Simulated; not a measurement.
# N8Be4Si4, a composed functional: a self-consistent calculation at fixed positions

Program: an electronic-structure code (development build), plane waves with its own PAW datasets. The cell is disordered. It was generated, and needn't be a real material.

## Input

Lengths are in Å, energies in eV and positions fractional. Keys for the starting density, mixing and convergence are left out.

```yaml
crystal:
  lattice:
    - [5.886888, -0.875917, -0.101782]
    - [0.622802, 4.581804, 1.579446]
    - [0.618993, -0.441737, 5.02848]
  atoms:
    - { symbol: "N", position: [0.997867, 0.590247, 0.410639] }
    - { symbol: "N", position: [0.984931, 0.290541, 0.719362] }
    - { symbol: "N", position: [0.606634, 0.65881, 0.917874] }
    - { symbol: "N", position: [0.228148, 0.273359, 0.438176] }
    - { symbol: Be, position: [0.336328, 0.715825, 0.225125] }
    - { symbol: Be, position: [0.724817, 0.879003, 0.283981] }
    - { symbol: Be, position: [0.04807, 0.903153, 0.595492] }
    - { symbol: Be, position: [0.055881, 0.941907, 0.030041] }
    - { symbol: "N", position: [0.908472, 0.211836, 0.329415] }
    - { symbol: "N", position: [0.747181, 0.052857, 0.699683] }
    - { symbol: "N", position: [0.13981, 0.440001, 0.104982] }
    - { symbol: "N", position: [0.857111, 0.584771, 0.101778] }
    - { symbol: Si, position: [0.61069, 0.406854, 0.441305] }
    - { symbol: Si, position: [0.286879, 0.539545, 0.694249] }
    - { symbol: Si, position: [0.45761, 0.190867, 0.118227] }
    - { symbol: Si, position: [0.390544, 0.99852, 0.742466] }
kpoints:
  mp_grid: { grid: [3, 4, 4], shift: [0.5, 0.5, 0.0] }
magnetization:
  spin_polarized: false
scf:
  occupations: { method: fermi_dirac }
  lower_state_search: "off"
hamiltonian:
  pseudopotentials: { kind: paw }
  xc: { exchange: { b88: 0.23, slater: 0.77 }, correlation: pbe }
basis:
  ecutwfc: 420
```

## Result

- Free energy: -5714.4741 eV per cell, -357.1546 eV per atom (its zero depends on the PAW datasets)
- Energy extrapolated to zero smearing: -5714.3670 eV per cell
- Valence electrons: 64
- k-points at the start of the run: 24
- Spin: not polarised

Electrons near each atom are the smooth valence density's integral over a sphere (radii in Å: N 1.02, Be 1.31, Si 1.40). The spheres may overlap, only waves up to 11 Å⁻¹ are summed, and the values aren't ionic charges.

| Atom | Electrons |
|---|---|
| N 1 | 4.68 |
| N 2 | 4.58 |
| N 3 | 4.52 |
| N 4 | 4.80 |
| Be 5 | 2.33 |
| Be 6 | 2.10 |
| Be 7 | 2.37 |
| Be 8 | 2.09 |
| N 9 | 4.66 |
| N 10 | 4.62 |
| N 11 | 4.71 |
| N 12 | 4.66 |
| Si 13 | 3.88 |
| Si 14 | 3.93 |
| Si 15 | 3.63 |
| Si 16 | 3.96 |

Long-wave Fourier components of the smooth valence density, as the integral over the cell of the density times exp(-iG·r), in electrons:

| h k l | d, Å | Re | Im |
|---|---|---|---|
| 1 0 0 | 5.905 | 9.17 | 1.57 |
| 0 0 1 | 4.881 | -2.46 | -2.09 |
| 0 1 0 | 4.721 | -8.32 | -6.99 |
| 1 0 1 | 4.016 | -6.13 | -2.73 |
| 0 1 1 | 3.938 | -3.69 | 14.1 |
| 1 -1 0 | 3.779 | -1.51 | 8.00 |
| 1 1 0 | 3.603 | -8.68 | -2.04 |
| 1 0 -1 | 3.551 | -2.33 | 6.99 |
| 1 1 1 | 3.371 | -1.08 | 1.19 |
| 1 -1 -1 | 3.189 | 6.56 | -2.67 |
| 0 1 -1 | 3.026 | -2.68 | 0.64 |
| 2 0 0 | 2.953 | 1.16 | 0.16 |
| 1 -1 1 | 2.820 | -2.85 | -0.67 |
| 2 0 1 | 2.679 | 2.37 | -3.24 |

This state isn't known to be the ground state.
